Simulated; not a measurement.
# Hf6Si6Ni4, PBE: a self-consistent calculation at fixed positions

Program: an electronic-structure code (development build), plane waves with its own PAW datasets. The cell matches entry 1531009 of the Crystallography Open Database, at 1.038 times its volume per atom.

## Input

Lengths are in Å, energies in eV and positions fractional. Keys for the starting density, mixing and convergence are left out.

```yaml
crystal:
  lattice:
    - [3.878495, 0.0, 0.0]
    - [1.939247, -4.992132, 0.0]
    - [0.0, 0.0, -13.164204]
  atoms:
    - { symbol: Hf, position: [0.1337, 0.7326, 0.75] }
    - { symbol: Hf, position: [0.8663, 0.2674, 0.25] }
    - { symbol: Si, position: [0.8342, 0.3316, 0.75] }
    - { symbol: Si, position: [0.1658, 0.6684, 0.25] }
    - { symbol: Si, position: [0.109, 0.782, 0.9612] }
    - { symbol: Si, position: [0.891, 0.218, 0.4612] }
    - { symbol: Si, position: [0.891, 0.218, 0.0388] }
    - { symbol: Si, position: [0.109, 0.782, 0.5388] }
    - { symbol: Ni, position: [0.7166, 0.5668, 0.9156] }
    - { symbol: Ni, position: [0.2834, 0.4332, 0.4156] }
    - { symbol: Ni, position: [0.2834, 0.4332, 0.0844] }
    - { symbol: Ni, position: [0.7166, 0.5668, 0.5844] }
    - { symbol: Hf, position: [0.4268, 0.1464, 0.8823] }
    - { symbol: Hf, position: [0.5732, 0.8536, 0.3823] }
    - { symbol: Hf, position: [0.5732, 0.8536, 0.1177] }
    - { symbol: Hf, position: [0.4268, 0.1464, 0.6177] }
kpoints:
  mp_grid: { grid: [5, 4, 2], shift: [0.5, 0.0, 0.5] }
magnetization:
  spin_polarized: false
scf:
  occupations: { method: fermi_dirac }
  lower_state_search: "off"
hamiltonian:
  pseudopotentials: { kind: paw }
  xc: pbe
basis:
  ecutwfc: 420
```

## Result

- Free energy: -121515.7395 eV per cell, -7594.7337 eV per atom (its zero depends on the PAW datasets)
- Energy extrapolated to zero smearing: -121515.6181 eV per cell
- Valence electrons: 252
- k-points at the start of the run: 11
- Spin: not polarised

Electrons near each atom are the smooth valence density's integral over a sphere (radii in Å: Hf 1.40, Si 1.40, Ni 1.38). The spheres may overlap, only waves up to 11 Å⁻¹ are summed, and the values aren't ionic charges.

| Atom | Electrons |
|---|---|
| Hf 1 | 23.93 |
| Hf 2 | 23.93 |
| Si 3 | 3.63 |
| Si 4 | 3.63 |
| Si 5 | 3.82 |
| Si 6 | 3.82 |
| Si 7 | 3.82 |
| Si 8 | 3.82 |
| Ni 9 | 18.03 |
| Ni 10 | 18.03 |
| Ni 11 | 18.03 |
| Ni 12 | 18.03 |
| Hf 13 | 23.96 |
| Hf 14 | 23.96 |
| Hf 15 | 23.96 |
| Hf 16 | 23.96 |

Long-wave Fourier components of the smooth valence density, as its integral over the cell times exp(-iG·r), in electrons:

| h k l | d, Å | Re | Im |
|---|---|---|---|
| 0 0 2 | 6.582 | -0.88 | 0.00 |
| 0 1 0 | 4.992 | -10.7 | 0.00 |
| 0 1 1 | 4.668 | -7.85 | 0.00 |
| 0 1 -1 | 4.668 | 7.85 | 0.00 |
| 0 1 2 | 3.978 | -14.9 | 0.00 |
| 0 1 -2 | 3.978 | -14.9 | 0.00 |
| 1 0 0 | 3.615 | -48.9 | 0.00 |
| 1 1 0 | 3.615 | -48.9 | 0.00 |
| 1 0 1 | 3.486 | 20.5 | 0.00 |
| 1 0 -1 | 3.486 | -20.5 | 0.00 |
| 1 1 1 | 3.486 | -20.5 | 0.00 |
| 1 1 -1 | 3.486 | 20.5 | 0.00 |
| 0 1 3 | 3.296 | 53.9 | 0.00 |
| 0 1 -3 | 3.296 | -53.9 | 0.00 |

This state isn't known to be the ground state.
